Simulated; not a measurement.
# Cd2Tb2F12, a composed functional: a self-consistent calculation at fixed positions

Program: an electronic-structure code (development build), plane waves with its own PAW datasets. The cell is a slab in vacuum. It was generated, and needn't be a real material.

## Input

Lengths are in Å, energies in eV and positions fractional. Keys for the starting density, mixing and convergence are left out.

```yaml
crystal:
  lattice:
    - [7.485809, 0.0, 0.0]
    - [0.000416, -5.047017, 0.0]
    - [0.0, 0.0, 21.90183443]
  atoms:
    - { symbol: Cd, position: [0.494783, 0.020048, 0.46009485] }
    - { symbol: Cd, position: [0.999695, 0.003018, 0.45670977] }
    - { symbol: Tb, position: [0.749617, 0.500804, 0.57513721] }
    - { symbol: Tb, position: [0.237586, 0.493952, 0.57642673] }
    - { symbol: F, position: [0.329386, 0.253221, 0.50817698] }
    - { symbol: F, position: [0.836722, 0.177669, 0.40070631] }
    - { symbol: F, position: [0.334053, 0.753902, 0.41790466] }
    - { symbol: F, position: [0.825719, 0.797646, 0.5167675] }
    - { symbol: F, position: [0.673393, 0.740656, 0.41128412] }
    - { symbol: F, position: [0.18163, 0.811704, 0.5185811] }
    - { symbol: F, position: [0.674055, 0.256637, 0.49713975] }
    - { symbol: F, position: [0.174133, 0.207959, 0.39744229] }
    - { symbol: F, position: [0.501834, 0.687303, 0.53895249] }
    - { symbol: F, position: [0.007886, 0.340821, 0.53030858] }
    - { symbol: F, position: [0.500347, 0.321914, 0.61190466] }
    - { symbol: F, position: [0.996186, 0.651748, 0.38809535] }
kpoints:
  mp_grid: { grid: [3, 4, 1], shift: [0.5, 0.0, 0.0] }
magnetization:
  spin_polarized: false
scf:
  occupations: { method: methfessel_paxton, width: 0.0111 }
hamiltonian:
  pseudopotentials: { kind: paw }
  xc: { exchange: r2scan, correlation: pbesol }
efield:
  axis: 3
  dipole_correction: true
basis:
  ecutwfc: 500
```

## Result

- Free energy: -46215.0911 eV per cell, -2888.4432 eV per atom (its zero depends on the PAW datasets)
- Energy extrapolated to zero smearing: -46215.0910 eV per cell
- Valence electrons: 162
- k-points at the start of the run: 7
- Spin: not polarised

Electrons near each atom are the smooth valence density's integral over a sphere (radii in Å: Cd 1.40, Tb 1.40, F 0.96). The spheres may overlap, only waves up to 11 Å⁻¹ are summed, and the values aren't ionic charges.

| Atom | Electrons |
|---|---|
| Cd 1 | 18.89 |
| Cd 2 | 18.86 |
| Tb 3 | 16.90 |
| Tb 4 | 16.98 |
| F 5 | 6.82 |
| F 6 | 6.61 |
| F 7 | 6.59 |
| F 8 | 6.79 |
| F 9 | 6.51 |
| F 10 | 6.78 |
| F 11 | 6.79 |
| F 12 | 6.55 |
| F 13 | 6.76 |
| F 14 | 6.78 |
| F 15 | 6.77 |
| F 16 | 6.43 |

Long-wave Fourier components of the smooth valence density, as the integral over the cell of the density times exp(-iG·r), in electrons:

| h k l | d, Å | Re | Im |
|---|---|---|---|
| 0 0 1 | 21.902 | -147 | -4.08 |
| 0 0 2 | 10.951 | 107 | 6.25 |
| 1 0 0 | 7.486 | 0.73 | -0.76 |
| 0 0 3 | 7.301 | -56.0 | -5.36 |
| 1 0 1 | 7.083 | 0.47 | -8.36 |
| 1 0 -1 | 7.083 | -0.85 | 9.83 |
| 1 0 2 | 6.180 | -2.24 | 12.5 |
| 1 0 -2 | 6.180 | 0.06 | -13.9 |
| 0 0 4 | 5.476 | 10.4 | 1.74 |
| 1 0 3 | 5.227 | 3.71 | -9.45 |
| 1 0 -3 | 5.227 | 0.97 | 10.6 |
| 0 1 0 | 5.047 | -1.19 | -2.96 |
| 0 1 1 | 4.918 | 2.92 | -22.8 |
| 0 1 -1 | 4.918 | -6.72 | 27.3 |

This state isn't known to be the ground state. Spin polarisation was switched off, and a magnetic state may lie much lower.
